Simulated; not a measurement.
# Bi2In2Sb4, PBE: a self-consistent calculation at fixed positions

Program: an electronic-structure code (development build), plane waves with its own PAW datasets. The cell is a known structure type with other elements put in, at an estimated volume. It was generated, and needn't be a real material.

## Input

Lengths are in Å, energies in eV and positions fractional. Keys for the starting density, mixing and convergence are left out.

```yaml
crystal:
  lattice:
    - [-4.170182, 4.170182, 3.525556]
    - [4.170182, -4.170182, 3.525556]
    - [4.170182, 4.170182, -3.525556]
  atoms:
    - { symbol: Bi, position: [0.25, 0.25, 0.0] }
    - { symbol: Bi, position: [0.75, 0.75, 0.0] }
    - { symbol: In, position: [0.75, 0.25, 0.5] }
    - { symbol: In, position: [0.25, 0.75, 0.5] }
    - { symbol: Sb, position: [0.6813, 0.1813, 0.8626] }
    - { symbol: Sb, position: [0.1813, 0.3187, 0.5] }
    - { symbol: Sb, position: [0.3187, 0.8187, 0.1374] }
    - { symbol: Sb, position: [0.8187, 0.6813, 0.5] }
kpoints:
  mp_grid: { grid: [4, 4, 3], shift: [0.0, 0.0, 0.5] }
magnetization:
  spin_polarized: false
scf:
  occupations: { method: fermi_dirac }
  lower_state_search: "off"
hamiltonian:
  pseudopotentials: { kind: paw }
  xc: pbe
basis:
  ecutwfc: 420
```

## Result

- Free energy: -61924.8891 eV per cell, -7740.6111 eV per atom (its zero depends on the PAW datasets)
- Energy extrapolated to zero smearing: -61924.8139 eV per cell
- Valence electrons: 116
- k-points at the start of the run: 17
- Spin: not polarised

Electrons near each atom are the smooth valence density's integral over a sphere (radii in Å: Bi 1.40, In 1.40, Sb 1.40). The spheres may overlap, only waves up to 11 Å⁻¹ are summed, and the values aren't ionic charges.

| Atom | Electrons |
|---|---|
| Bi 1 | 12.62 |
| Bi 2 | 12.62 |
| In 3 | 11.59 |
| In 4 | 11.59 |
| Sb 5 | 13.06 |
| Sb 6 | 13.06 |
| Sb 7 | 13.06 |
| Sb 8 | 13.06 |

Long-wave Fourier components of the smooth valence density, as its integral over the cell times exp(-iG·r), in electrons:

| h k l | d, Å | Re | Im |
|---|---|---|---|
| 0 0 1 | 5.897 | -6.33 | 0.00 |
| 1 -1 0 | 5.897 | -6.31 | 0.00 |
| 1 -1 1 | 4.170 | 10.9 | 0.00 |
| 1 -1 -1 | 4.170 | 10.9 | 0.00 |
| 1 1 -1 | 3.526 | 4.71 | 0.00 |
| 0 1 1 | 3.297 | 26.3 | 0.00 |
| 0 1 -2 | 3.297 | -26.3 | 0.00 |
| 1 0 1 | 3.297 | -26.3 | 0.00 |
| 1 0 -2 | 3.297 | 26.3 | 0.00 |
| 1 -2 0 | 3.297 | -26.3 | 0.00 |
| 1 -2 1 | 3.297 | 26.3 | 0.00 |
| 2 -1 0 | 3.297 | 26.3 | 0.00 |
| 2 -1 -1 | 3.297 | -26.3 | 0.00 |
| 0 2 -1 | 3.026 | -6.82 | 0.00 |

This state isn't known to be the ground state.
